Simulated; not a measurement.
# ZrPd, a composed functional: a self-consistent calculation at fixed positions

Program: an electronic-structure code (development build), plane waves with its own PAW datasets. The cell is a crystal's, with a point defect. It was generated, and needn't be a real material.

## Input

Lengths are in Å, energies in eV and positions fractional. Keys for the starting density, mixing and convergence are left out.

```yaml
crystal:
  lattice:
    - [0.002035, 3.384199, -0.001505]
    - [3.384437, 0.002035, -0.001214]
    - [1.695234, 1.695594, -5.573059]
  atoms:
    - { symbol: Zr, position: [0.670912, 0.633808, 0.698025] }
    - { symbol: Pd, position: [0.00453, 0.014008, 0.009736] }
kpoints:
  mp_grid: { grid: [6, 6, 3], shift: [0.0, 0.0, 0.0] }
magnetization:
  spin_polarized: false
scf:
  occupations: { method: fermi_dirac }
  lower_state_search: "off"
hamiltonian:
  pseudopotentials: { kind: paw }
  xc:
    exchange: { pbe: { weight: 1.0, kappa: 1.173, mu: 0.1297 } }
    correlation: pbesol
basis:
  ecutwfc: 420
```

## Result

- Free energy: -11046.5599 eV per cell, -5523.2799 eV per atom (its zero depends on the PAW datasets)
- Energy extrapolated to zero smearing: -11046.5106 eV per cell
- Valence electrons: 30
- k-points at the start of the run: 56
- Spin: not polarised

Electrons near each atom are the smooth valence density's integral over a sphere (radii in Å: Zr 1.40, Pd 1.40). The spheres may overlap, only waves up to 11 Å⁻¹ are summed, and the values aren't ionic charges.

| Atom | Electrons |
|---|---|
| Zr 1 | 9.75 |
| Pd 2 | 17.05 |

Long-wave Fourier components of the smooth valence density, as the integral over the cell of the density times exp(-iG·r), in electrons:

| h k l | d, Å | Re | Im |
|---|---|---|---|
| 0 0 1 | 5.572 | 12.8 | 7.95 |
| 0 1 1 | 3.239 | 9.04 | -7.20 |
| 1 0 1 | 3.239 | 7.96 | -5.58 |
| 0 1 0 | 3.238 | 8.03 | 3.47 |
| 1 0 0 | 3.237 | 9.25 | 5.06 |
| 0 0 2 | 2.786 | 6.34 | -4.38 |
| 1 0 2 | 2.503 | 14.0 | -3.32 |
| 0 1 2 | 2.503 | 14.2 | -2.86 |
| 0 1 -1 | 2.501 | 14.1 | 1.49 |
| 1 0 -1 | 2.501 | 14.4 | 1.04 |
| 1 1 1 | 2.394 | 13.5 | -1.73 |
| 1 -1 0 | 2.392 | 13.5 | -0.43 |
| 1 1 2 | 2.201 | 6.99 | 1.61 |
| 1 1 0 | 2.199 | 7.04 | -4.53 |

This state isn't known to be the ground state.
